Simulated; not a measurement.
# Bi2Tb2Ba2Al, PBE: a self-consistent calculation at fixed positions

Program: an electronic-structure code (development build), plane waves with its own PAW datasets. The cell is a crystal's, with a point defect. It was generated, and needn't be a real material.

## Input

Lengths are in Å, energies in eV and positions fractional. Keys for the starting density, mixing and convergence are left out.

```yaml
crystal:
  lattice:
    - [2.607614, 4.526621, 0.005492]
    - [-2.616572, 4.531793, 0.017255]
    - [-0.022247, 0.024839, 9.904671]
  atoms:
    - { symbol: Bi, position: [0.341747, 0.317141, 0.759778] }
    - { symbol: Bi, position: [0.667223, 0.674165, 0.241669] }
    - { symbol: Tb, position: [0.967608, 0.999415, 0.007232] }
    - { symbol: Tb, position: [0.003467, 0.995189, 0.503124] }
    - { symbol: Ba, position: [0.32848, 0.332695, 0.249205] }
    - { symbol: Ba, position: [0.657349, 0.685036, 0.751907] }
    - { symbol: Al, position: [0.288307, 0.257613, 0.533722] }
kpoints:
  mp_grid: { grid: [4, 4, 2], shift: [0.5, 0.0, 0.5] }
magnetization:
  spin_polarized: false
scf:
  occupations: { method: fermi_dirac }
  lower_state_search: "off"
hamiltonian:
  pseudopotentials: { kind: paw }
  xc: pbe
basis:
  ecutwfc: 420
```

## Result

- Free energy: -57104.8052 eV per cell, -8157.8293 eV per atom (its zero depends on the PAW datasets)
- Energy extrapolated to zero smearing: -57103.9034 eV per cell
- Valence electrons: 91
- k-points at the start of the run: 16
- Spin: not polarised

Electrons near each atom are the smooth valence density's integral over a sphere (radii in Å: Bi 1.40, Tb 1.40, Ba 1.40, Al 1.40). The spheres may overlap, only waves up to 11 Å⁻¹ are summed, and the values aren't ionic charges.

| Atom | Electrons |
|---|---|
| Bi 1 | 13.24 |
| Bi 2 | 13.02 |
| Tb 3 | 16.79 |
| Tb 4 | 16.93 |
| Ba 5 | 7.60 |
| Ba 6 | 7.56 |
| Al 7 | 2.57 |

Long-wave Fourier components of the smooth valence density, as its integral over the cell times exp(-iG·r), in electrons:

| h k l | d, Å | Re | Im |
|---|---|---|---|
| 0 0 1 | 9.905 | -0.93 | 0.02 |
| 0 0 2 | 4.952 | -3.85 | -2.37 |
| 0 1 0 | 4.529 | 14.5 | -1.04 |
| 1 1 0 | 4.529 | 9.15 | 3.59 |
| 1 0 0 | 4.522 | 11.2 | 1.18 |
| 0 1 1 | 4.129 | 8.95 | 1.62 |
| 1 1 1 | 4.127 | -8.16 | 1.85 |
| 1 0 -1 | 4.115 | -9.67 | 5.75 |
| 1 1 -1 | 4.111 | 8.71 | 3.20 |
| 1 0 1 | 4.111 | 8.31 | 3.13 |
| 0 1 -1 | 4.109 | -9.96 | 0.19 |
| 0 1 2 | 3.353 | 37.9 | -2.05 |
| 1 1 2 | 3.351 | 36.7 | 1.33 |
| 1 0 -2 | 3.341 | 36.4 | 3.16 |

This state isn't known to be the ground state.
